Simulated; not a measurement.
# CaMg2Bi2, r2SCAN: a self-consistent calculation at fixed positions

Program: an electronic-structure code (development build), plane waves with its own PAW datasets. The cell is a known structure type with other elements put in, at an estimated volume. It was generated, and needn't be a real material.

## Input

Lengths are in Å, energies in eV and positions fractional. Keys for the starting density, mixing and convergence are left out.

```yaml
crystal:
  lattice:
    - [4.828884, 0.0, 0.0]
    - [-2.414442, 4.181938, 0.0]
    - [0.0, 0.0, 7.854708]
  atoms:
    - { symbol: Ca, position: [0.0, 0.0, 0.0] }
    - { symbol: Mg, position: [0.3333, 0.6667, 0.6315] }
    - { symbol: Mg, position: [0.6667, 0.3333, 0.3685] }
    - { symbol: Bi, position: [0.3333, 0.6667, 0.246] }
    - { symbol: Bi, position: [0.6667, 0.3333, 0.754] }
kpoints:
  mp_grid: { grid: [4, 4, 3], shift: [0.0, 0.0, 0.5] }
magnetization:
  spin_polarized: false
scf:
  occupations: { method: methfessel_paxton, width: 0.0889 }
  lower_state_search: "off"
hamiltonian:
  pseudopotentials: { kind: paw }
  xc: r2scan
basis:
  ecutwfc: 500
```

## Result

- Free energy: -30500.0020 eV per cell, -6100.0004 eV per atom (its zero depends on the PAW datasets)
- Energy extrapolated to zero smearing: -30500.0020 eV per cell
- Valence electrons: 60
- k-points at the start of the run: 17
- Spin: not polarised

Electrons near each atom are the smooth valence density's integral over a sphere (radii in Å: Ca 1.40, Mg 1.40, Bi 1.40). The spheres may overlap, only waves up to 11 Å⁻¹ are summed, and the values aren't ionic charges.

| Atom | Electrons |
|---|---|
| Ca 1 | 8.28 |
| Mg 2 | 8.79 |
| Mg 3 | 8.79 |
| Bi 4 | 13.04 |
| Bi 5 | 13.04 |

Long-wave Fourier components of the smooth valence density, as its integral over the cell times exp(-iG·r), in electrons:

| h k l | d, Å | Re | Im |
|---|---|---|---|
| 0 0 1 | 7.855 | -3.04 | 0.00 |
| 0 1 0 | 4.182 | -11.7 | 0.00 |
| 1 0 0 | 4.182 | -11.7 | 0.00 |
| 1 -1 0 | 4.182 | -11.7 | 0.00 |
| 0 0 2 | 3.927 | -14.9 | 0.00 |
| 0 1 1 | 3.691 | 18.4 | 0.00 |
| 0 1 -1 | 3.691 | 4.31 | 0.00 |
| 1 0 1 | 3.691 | 4.31 | 0.00 |
| 1 0 -1 | 3.691 | 18.4 | 0.00 |
| 1 -1 1 | 3.691 | 18.4 | 0.00 |
| 1 -1 -1 | 3.691 | 4.31 | 0.00 |
| 0 1 2 | 2.863 | 25.9 | 0.00 |
| 0 1 -2 | 2.863 | 0.83 | 0.00 |
| 1 0 2 | 2.863 | 0.83 | 0.00 |

This state isn't known to be the ground state.
